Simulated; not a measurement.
# NaO2, PBEsol: a self-consistent calculation at fixed positions

Program: an electronic-structure code (development build), plane waves with its own PAW datasets. The system is an isolated atom, molecule or cluster in a periodic box.

## Input

Lengths are in Å, energies in eV and positions fractional. Keys for the starting density, mixing and convergence are left out.

```yaml
crystal:
  lattice:
    - [11.344637, 0.0, 0.0]
    - [0.0, 11.344637, 0.0]
    - [0.0, 0.0, 11.344637]
  atoms:
    - { symbol: Na, position: [0.5, 0.5, 0.5] }
    - { symbol: O, position: [0.5, 0.5, 0.670917266] }
    - { symbol: O, position: [0.5, 0.5, 0.329082734] }
kpoints:
  mp_grid: { grid: [1, 1, 1], shift: [0.0, 0.0, 0.0] }
magnetization:
  spin_polarized: false
scf:
  occupations: { method: fermi_dirac, width: 0.0133 }
  lower_state_search: "off"
hamiltonian:
  pseudopotentials: { kind: paw }
  xc: pbesol
basis:
  ecutwfc: 420
```

## Result

- Free energy: -2586.7321 eV per cell, -862.2440 eV per atom (its zero depends on the PAW datasets)
- Energy extrapolated to zero smearing: -2586.6937 eV per cell
- Valence electrons: 21
- k-points at the start of the run: 1
- Spin: not polarised

Electrons near each atom are the smooth valence density's integral over a sphere (radii in Å: Na 1.40, O 0.95). The spheres may overlap, only waves up to 11 Å⁻¹ are summed, and the values aren't ionic charges.

| Atom | Electrons |
|---|---|
| Na 1 | 8.76 |
| O 2 | 5.22 |
| O 3 | 5.22 |

Long-wave Fourier components of the smooth valence density, as its integral over the cell times exp(-iG·r), in electrons:

| h k l | d, Å | Re | Im |
|---|---|---|---|
| 0 0 1 | 11.345 | -14.0 | 0.00 |
| 0 1 0 | 11.345 | -20.5 | 0.00 |
| 1 0 0 | 11.345 | -20.5 | 0.00 |
| 0 1 1 | 8.022 | 13.7 | 0.00 |
| 0 1 -1 | 8.022 | 13.7 | 0.00 |
| 1 0 1 | 8.022 | 13.7 | 0.00 |
| 1 0 -1 | 8.022 | 13.7 | 0.00 |
| 1 1 0 | 8.022 | 20.0 | 0.00 |
| 1 -1 0 | 8.022 | 20.0 | 0.00 |
| 1 1 1 | 6.550 | -13.5 | 0.00 |
| 1 1 -1 | 6.550 | -13.5 | 0.00 |
| 1 -1 1 | 6.550 | -13.5 | 0.00 |
| 1 -1 -1 | 6.550 | -13.5 | 0.00 |
| 0 0 2 | 5.672 | 1.53 | 0.00 |

This state isn't known to be the ground state.
